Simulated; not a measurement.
# Rh3BTm, PBE with spin-orbit coupling: a self-consistent calculation at fixed positions

Program: an electronic-structure code (development build), plane waves with its own PAW datasets. The cell matches entry 1511316 of the Crystallography Open Database, at 0.981 times its volume per atom.

## Input

Lengths are in Å, energies in eV and positions fractional. Keys for the starting density, mixing and convergence are left out.

```yaml
crystal:
  lattice:
    - [4.102502, 0.0, 0.0]
    - [0.0, 4.102502, 0.0]
    - [0.0, 0.0, 4.102502]
  atoms:
    - { symbol: Rh, position: [0.0, 0.5, 0.5], spin: 1, spin_axis: [1.0, 0.0, 0.0] }
    - { symbol: Rh, position: [0.5, 0.0, 0.5], spin: 1, spin_axis: [1.0, 0.0, 0.0] }
    - { symbol: Rh, position: [0.5, 0.5, 0.0], spin: 1, spin_axis: [1.0, 0.0, 0.0] }
    - { symbol: B, position: [0.5, 0.5, 0.5] }
    - { symbol: Tm, position: [0.0, 0.0, 0.0], spin: 2, spin_axis: [1.0, 0.0, 0.0] }
kpoints:
  mp_grid: { grid: [5, 5, 5], shift: [0.5, 0.5, 0.5] }
magnetization:
  noncollinear: true
  spin_orbit: true
scf:
  occupations: { method: fermi_dirac }
hamiltonian:
  pseudopotentials: { kind: paw_fr }
  xc: pbe
basis:
  ecutwfc: 420
```

## Result

- Free energy: -32300.0073 eV per cell, -6460.0015 eV per atom (its zero depends on the PAW datasets)
- Energy extrapolated to zero smearing: -32299.8628 eV per cell
- Valence electrons: 77
- k-points at the start of the run: 18
- Spin: spinor wavefunctions
- Total spin moment of the cell: about (1.4, 0.0, 0.0) μB

Electrons near each atom are the smooth valence density's integral over a sphere (radii in Å: Rh 1.40, B 1.15, Tm 1.40). The spheres may overlap, only waves up to 11 Å⁻¹ are summed, and the values aren't ionic charges. The spin moments are the program's own, under a smooth weight round each atom that overlaps its neighbours', so an atom can show some of a neighbour's spin and they needn't add up to the total.

| Atom | Electrons | Spin moment (x, y, z), μB |
|---|---|---|
| Rh 1 | 16.58 | 0.03, 0.00, 0.00 |
| Rh 2 | 16.58 | 0.03, 0.00, 0.00 |
| Rh 3 | 16.58 | 0.03, 0.00, 0.00 |
| B 4 | 3.67 | 0.01, 0.00, 0.00 |
| Tm 5 | 21.00 | 1.30, 0.00, 0.00 |

Long-wave Fourier components of the smooth valence density, as its integral over the cell times exp(-iG·r), in electrons:

| h k l | d, Å | Re | Im |
|---|---|---|---|
| 0 0 1 | 4.103 | 3.19 | 0.00 |
| 0 1 0 | 4.103 | 3.19 | 0.00 |
| 1 0 0 | 4.103 | 3.20 | 0.00 |
| 0 1 1 | 2.901 | 6.23 | 0.00 |
| 0 1 -1 | 2.901 | 6.23 | 0.00 |
| 1 0 1 | 2.901 | 6.24 | 0.00 |
| 1 0 -1 | 2.901 | 6.24 | 0.00 |
| 1 1 0 | 2.901 | 6.24 | 0.00 |
| 1 -1 0 | 2.901 | 6.24 | 0.00 |
| 1 1 1 | 2.369 | 37.6 | 0.00 |
| 1 1 -1 | 2.369 | 37.6 | 0.00 |
| 1 -1 1 | 2.369 | 37.6 | 0.00 |
| 1 -1 -1 | 2.369 | 37.6 | 0.00 |
| 0 0 2 | 2.051 | 33.0 | 0.00 |

A later search on this cell and these settings reached a state 2.3 meV per atom lower, so the state above isn't the ground state. An open f shell has many self-consistent states, and a run often ends in a higher one.
